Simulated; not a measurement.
# Si2Ni3Cl2O4, a composed functional: a self-consistent calculation at fixed positions

Program: an electronic-structure code (development build), plane waves with its own PAW datasets. The cell is a known structure type with other elements put in, at an estimated volume. It was generated, and needn't be a real material.

## Input

Lengths are in Å, energies in eV and positions fractional. Keys for the starting density, mixing and convergence are left out.

```yaml
crystal:
  lattice:
    - [0.0, 5.10018184, 0.0]
    - [5.10018184, 0.0, 0.0]
    - [2.55009142, 2.55009142, -5.87846832]
  atoms:
    - { symbol: Si, position: [0.362, 0.362, 0.276] }
    - { symbol: Si, position: [0.638, 0.638, 0.724] }
    - { symbol: Ni, position: [0.5, 0.0, 0.0] }
    - { symbol: Ni, position: [0.0, 0.5, 0.0] }
    - { symbol: Ni, position: [0.0, 0.0, 0.0] }
    - { symbol: Cl, position: [0.75, 0.25, 0.5] }
    - { symbol: Cl, position: [0.25, 0.75, 0.5] }
    - { symbol: O, position: [0.25, 0.25, 0.0] }
    - { symbol: O, position: [0.25, 0.75, 0.0] }
    - { symbol: O, position: [0.75, 0.75, 0.0] }
    - { symbol: O, position: [0.75, 0.25, 0.0] }
kpoints:
  mp_grid: { grid: [4, 4, 3], shift: [0.5, 0.5, 0.0] }
magnetization:
  spin_polarized: false
scf:
  occupations: { method: fermi_dirac }
  lower_state_search: "off"
hamiltonian:
  pseudopotentials: { kind: paw }
  xc: { exchange: pbe, correlation: pbe }
basis:
  ecutwfc: 420
```

## Result

- Free energy: -23213.5132 eV per cell, -2110.3194 eV per atom (its zero depends on the PAW datasets)
- Energy extrapolated to zero smearing: -23213.4264 eV per cell
- Valence electrons: 100
- k-points at the start of the run: 16
- Spin: not polarised

Electrons near each atom are the smooth valence density's integral over a sphere (radii in Å: Si 1.40, Ni 1.38, Cl 1.28, O 0.95). The spheres may overlap, only waves up to 11 Å⁻¹ are summed, and the values aren't ionic charges.

| Atom | Electrons |
|---|---|
| Si 1 | 2.63 |
| Si 2 | 2.63 |
| Ni 3 | 19.12 |
| Ni 4 | 19.12 |
| Ni 5 | 19.17 |
| Cl 6 | 6.17 |
| Cl 7 | 6.17 |
| O 8 | 5.79 |
| O 9 | 5.79 |
| O 10 | 5.79 |
| O 11 | 5.79 |

Long-wave Fourier components of the smooth valence density, as its integral over the cell times exp(-iG·r), in electrons:

| h k l | d, Å | Re | Im |
|---|---|---|---|
| 0 0 1 | 5.878 | 59.0 | 0.00 |
| 0 1 0 | 4.679 | 13.0 | 0.00 |
| 0 1 1 | 4.679 | 13.0 | 0.00 |
| 1 0 0 | 4.679 | 13.0 | 0.00 |
| 1 0 1 | 4.679 | 13.0 | 0.00 |
| 1 1 1 | 3.606 | -20.5 | 0.00 |
| 1 -1 0 | 3.606 | -20.5 | 0.00 |
| 0 1 2 | 3.107 | 15.5 | 0.00 |
| 0 1 -1 | 3.107 | 15.5 | 0.00 |
| 1 0 2 | 3.107 | 15.5 | 0.00 |
| 1 0 -1 | 3.107 | 15.5 | 0.00 |
| 1 1 0 | 3.074 | -6.77 | 0.00 |
| 1 1 2 | 3.074 | -6.77 | 0.00 |
| 1 -1 1 | 3.074 | -6.77 | 0.00 |

This state isn't known to be the ground state.
